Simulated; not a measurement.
# FP, PBE: a self-consistent calculation at fixed positions

Program: an electronic-structure code (development build), plane waves with its own PAW datasets. The cell is a known structure type with other elements put in, then strained and with its atoms displaced. It was generated, and needn't be a real material.

## Input

Lengths are in Å, energies in eV and positions fractional. Keys for the starting density, mixing and convergence are left out.

```yaml
crystal:
  lattice:
    - [0.039411, 2.525963, 2.412556]
    - [2.49628, 0.026647, 2.42532]
    - [2.492592, 2.535039, 0.030335]
  atoms:
    - { symbol: F, position: [0.041285, 0.968712, 0.00336] }
    - { symbol: P, position: [0.501944, 0.489749, 0.516945] }
kpoints:
  mp_grid: { grid: [6, 6, 6], shift: [0.0, 0.0, 0.0] }
magnetization:
  spin_polarized: false
scf:
  occupations: { method: fermi_dirac }
  lower_state_search: "off"
hamiltonian:
  pseudopotentials: { kind: paw }
  xc: pbe
basis:
  ecutwfc: 420
```

## Result

- Free energy: -1560.4568 eV per cell, -780.2284 eV per atom (its zero depends on the PAW datasets)
- Energy extrapolated to zero smearing: -1560.4299 eV per cell
- Valence electrons: 12
- k-points at the start of the run: 112
- Spin: not polarised

Electrons near each atom are the smooth valence density's integral over a sphere (radii in Å: F 0.96, P 1.39). The spheres may overlap, only waves up to 11 Å⁻¹ are summed, and the values aren't ionic charges.

| Atom | Electrons |
|---|---|
| F 1 | 6.58 |
| P 2 | 3.70 |

Long-wave Fourier components of the smooth valence density, as its integral over the cell times exp(-iG·r), in electrons:

| h k l | d, Å | Re | Im |
|---|---|---|---|
| 1 1 1 | 2.882 | 3.82 | -0.36 |
| 0 1 0 | 2.842 | 3.75 | 0.93 |
| 0 0 1 | 2.834 | 3.86 | 0.03 |
| 1 0 0 | 2.821 | 3.69 | -1.31 |
| 1 0 1 | 2.517 | 5.57 | -1.45 |
| 0 1 1 | 2.474 | 5.62 | 0.80 |
| 1 1 0 | 2.403 | 5.54 | -0.25 |
| 1 1 2 | 1.777 | 3.46 | -0.37 |
| 1 -1 0 | 1.752 | 3.04 | -1.48 |
| 2 1 1 | 1.744 | 3.19 | -1.13 |
| 1 2 1 | 1.739 | 3.37 | 0.38 |
| 0 1 -1 | 1.732 | 3.26 | 0.72 |
| 1 0 -1 | 1.709 | 3.17 | -0.77 |
| 2 1 2 | 1.520 | 2.62 | -0.97 |

This state isn't known to be the ground state.
